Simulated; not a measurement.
# Fe2N2, r2SCAN: a self-consistent calculation at fixed positions

Program: an electronic-structure code (development build), plane waves with its own PAW datasets. The cell is a known structure type with other elements put in, at an estimated volume. It was generated, and needn't be a real material.

## Input

Lengths are in Å, energies in eV and positions fractional. Keys for the starting density, mixing and convergence are left out.

```yaml
crystal:
  lattice:
    - [4.1939223, 2.09696115, 2.09696115]
    - [2.09696115, 4.1939223, 2.09696115]
    - [2.09696115, 2.09696115, 4.1939223]
  atoms:
    - { symbol: Fe, position: [0.0, 0.0, 0.0], spin: 4.0 }
    - { symbol: Fe, position: [0.5, 0.5, 0.5], spin: -4.0 }
    - { symbol: "N", position: [0.25, 0.25, 0.25] }
    - { symbol: "N", position: [0.75, 0.75, 0.75] }
kpoints:
  mp_grid: { grid: [7, 7, 7], shift: [0.0, 0.0, 0.0] }
magnetization:
  spin_polarized: true
scf:
  occupations: { method: gaussian, width: 0.0158 }
hamiltonian:
  pseudopotentials: { kind: paw }
  xc: r2scan
basis:
  ecutwfc: 500
```

## Result

- Free energy: -9741.0784 eV per cell, -2435.2696 eV per atom (its zero depends on the PAW datasets)
- Energy extrapolated to zero smearing: -9741.0783 eV per cell
- Valence electrons: 42
- k-points at the start of the run: 172 (the crystal's symmetry wasn't imposed)
- Spin: collinear
- Total spin moment of the cell: about 0.0 μB

Electrons near each atom are the smooth valence density's integral over a sphere (radii in Å: Fe 1.40, N 1.02). The spheres may overlap, only waves up to 11 Å⁻¹ are summed, and the values aren't ionic charges. The spin moments are the program's own, from other spheres that don't overlap.

| Atom | Electrons | Spin moment, μB |
|---|---|---|
| Fe 1 | 15.87 | 3.56 |
| Fe 2 | 15.87 | -3.56 |
| N 3 | 5.00 | 0.00 |
| N 4 | 5.00 | 0.00 |

Long-wave Fourier components of the smooth valence density, as its integral over the cell times exp(-iG·r), in electrons:

| h k l | d, Å | Re | Im |
|---|---|---|---|
| 2 2 2 | 2.421 | 14.1 | 0.00 |
| 0 1 1 | 2.421 | 14.1 | 0.00 |
| 1 0 1 | 2.421 | 14.1 | 0.00 |
| 1 1 0 | 2.421 | 14.1 | 0.00 |
| 1 2 1 | 2.097 | 22.1 | 0.00 |
| 2 1 1 | 2.097 | 22.1 | 0.00 |
| 1 1 2 | 2.097 | 22.0 | 0.00 |
| 3 3 2 | 1.483 | 13.7 | 0.00 |
| 1 -1 0 | 1.483 | 13.7 | 0.00 |
| 2 3 3 | 1.483 | 13.7 | 0.00 |
| 3 2 3 | 1.483 | 13.7 | 0.00 |
| 0 1 -1 | 1.483 | 13.7 | 0.00 |
| 1 0 -1 | 1.483 | 13.7 | 0.00 |
| 3 4 3 | 1.264 | 7.88 | 0.00 |

This state isn't known to be the ground state.
